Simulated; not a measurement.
# Bi2Cd2I2Si4, RPBE with spin-orbit coupling: a self-consistent calculation at fixed positions

Program: an electronic-structure code (development build), plane waves with its own PAW datasets. The cell is a known structure type with other elements put in, then strained and with its atoms displaced. It was generated, and needn't be a real material.

## Input

Lengths are in Å, energies in eV and positions fractional. Keys for the starting density, mixing and convergence are left out.

```yaml
crystal:
  lattice:
    - [0.002455, 4.044711, -0.003171]
    - [6.583787, -2.018356, 0.002838]
    - [0.149076, 0.007801, -9.833629]
  atoms:
    - { symbol: Bi, position: [0.262725, 0.540491, 0.31306] }
    - { symbol: Bi, position: [0.730943, 0.39581, 0.692663] }
    - { symbol: Cd, position: [0.964781, 0.994227, 0.501293] }
    - { symbol: Cd, position: [0.986842, 0.004879, 0.017952] }
    - { symbol: I, position: [0.368686, 0.743259, 0.919958] }
    - { symbol: I, position: [0.654136, 0.276215, 0.060774] }
    - { symbol: Si, position: [0.888406, 0.822028, 0.265486] }
    - { symbol: Si, position: [0.090823, 0.162308, 0.749867] }
    - { symbol: Si, position: [0.348575, 0.698272, 0.547512] }
    - { symbol: Si, position: [0.659045, 0.304452, 0.424857] }
kpoints:
  mp_grid: { grid: [5, 3, 2], shift: [0.0, 0.5, 0.0] }
magnetization:
  noncollinear: true
  spin_orbit: true
scf:
  occupations: { method: methfessel_paxton, width: 0.0203 }
hamiltonian:
  pseudopotentials: { kind: paw_fr }
  xc: rpbe
basis:
  ecutwfc: 420
```

## Result

- Free energy: -59038.7418 eV per cell, -5903.8742 eV per atom (its zero depends on the PAW datasets)
- Energy extrapolated to zero smearing: -59038.7418 eV per cell
- Valence electrons: 120
- k-points at the start of the run: 16
- Spin: spinor wavefunctions, with every site's spin moment under 0.01 μB

Electrons near each atom are the smooth valence density's integral over a sphere (radii in Å: Bi 1.40, Cd 1.40, I 1.40, Si 1.40). The spheres may overlap, only waves up to 11 Å⁻¹ are summed, and the values aren't ionic charges.

| Atom | Electrons |
|---|---|
| Bi 1 | 13.06 |
| Bi 2 | 13.01 |
| Cd 3 | 18.81 |
| Cd 4 | 18.85 |
| I 5 | 15.14 |
| I 6 | 15.19 |
| Si 7 | 3.04 |
| Si 8 | 3.16 |
| Si 9 | 3.00 |
| Si 10 | 3.04 |

Long-wave Fourier components of the smooth valence density, as its integral over the cell times exp(-iG·r), in electrons:

| h k l | d, Å | Re | Im |
|---|---|---|---|
| 0 0 1 | 9.834 | 11.7 | -0.58 |
| 0 1 0 | 6.584 | 11.5 | -4.12 |
| 0 1 1 | 5.509 | 6.81 | 0.28 |
| 0 1 -1 | 5.434 | 6.23 | -1.70 |
| 0 0 2 | 4.917 | 32.6 | -0.28 |
| 0 1 2 | 3.968 | 16.6 | -3.33 |
| 0 1 -2 | 3.912 | 61.7 | 5.59 |
| 1 0 0 | 3.868 | 14.3 | 5.97 |
| 1 -1 0 | 3.865 | 7.56 | 6.10 |
| 1 0 1 | 3.607 | -17.4 | -3.41 |
| 1 -1 -1 | 3.601 | -18.0 | 3.10 |
| 1 -1 1 | 3.594 | -4.06 | -7.27 |
| 1 0 -1 | 3.592 | -4.00 | 2.60 |
| 0 2 0 | 3.292 | 13.6 | 6.79 |

This state isn't known to be the ground state.
